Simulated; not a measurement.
# V2O2I2, HSE06: a self-consistent calculation at fixed positions

Program: an electronic-structure code (development build), plane waves with its own PAW datasets. The cell is a known structure type with other elements put in, then strained and with its atoms displaced. It was generated, and needn't be a real material.

## Input

Lengths are in Å, energies in eV and positions fractional. Keys for the starting density, mixing and convergence are left out.

```yaml
crystal:
  lattice:
    - [3.931815, 0.0158, 0.016461]
    - [0.014147, 3.562881, -0.001351]
    - [0.036736, -0.003369, 8.948803]
  atoms:
    - { symbol: V, position: [0.245631, 0.240186, 0.105965], spin: 2.0 }
    - { symbol: V, position: [0.741261, 0.737377, 0.898316], spin: 2.0 }
    - { symbol: O, position: [0.230059, 0.747093, 0.958682] }
    - { symbol: O, position: [0.745156, 0.25509, 0.049126] }
    - { symbol: I, position: [0.242183, 0.744975, 0.323704] }
    - { symbol: I, position: [0.747217, 0.245214, 0.682226] }
kpoints:
  mp_grid: { grid: [3, 3, 1], shift: [0, 0, 0] }
magnetization:
  spin_polarized: true
scf:
  occupations: { method: methfessel_paxton, width: 0.0191 }
hamiltonian:
  pseudopotentials: { kind: paw }
  xc: hse06
basis:
  ecutwfc: 420
```

## Result

The hybrid ran on the mesh above. Its free energy and density were then corrected to a 5×5×2 mesh, by adding the change that a PBE run showed between the two meshes.

- Free energy: -21996.9234 eV per cell, -3666.1539 eV per atom (its zero depends on the PAW datasets)
- Valence electrons: 72
- k-points at the start of the run: 5
- Spin: collinear
- Total spin moment of the cell: about 4.0 μB

Electrons near each atom are the smooth valence density's integral over a sphere (radii in Å: V 1.40, O 0.95, I 1.40). The spheres may overlap, only waves up to 11 Å⁻¹ are summed, and the values aren't ionic charges. The spin moments are the program's own, from other spheres that don't overlap.

| Atom | Electrons | Spin moment, μB |
|---|---|---|
| V 1 | 12.15 | 1.59 |
| V 2 | 12.14 | 1.57 |
| O 3 | 5.72 | 0.00 |
| O 4 | 5.72 | 0.00 |
| I 5 | 15.22 | -0.03 |
| I 6 | 15.22 | -0.03 |

Long-wave Fourier components of the smooth valence density, as its integral over the cell times exp(-iG·r), in electrons:

| h k l | d, Å | Re | Im |
|---|---|---|---|
| 0 0 1 | 8.949 | 16.8 | -0.29 |
| 0 0 2 | 4.474 | -2.33 | 0.04 |
| 1 0 0 | 3.932 | 0.61 | 0.04 |
| 1 0 1 | 3.611 | -29.3 | -0.45 |
| 1 0 -1 | 3.589 | 29.4 | 1.44 |
| 0 1 0 | 3.563 | -0.43 | -0.01 |
| 0 1 -1 | 3.311 | -6.96 | -0.07 |
| 0 1 1 | 3.309 | 6.26 | -0.27 |
| 0 0 3 | 2.983 | 19.2 | -1.28 |
| 1 0 2 | 2.966 | 4.59 | -0.14 |
| 1 0 -2 | 2.941 | -4.32 | -0.61 |
| 0 1 -2 | 2.788 | 34.0 | 2.62 |
| 0 1 2 | 2.786 | -34.5 | -0.28 |
| 1 1 0 | 2.651 | 11.3 | 0.07 |

This state isn't known to be the ground state. A hybrid can settle in a wrong state on a partly filled d or f shell, so these values are doubtful.
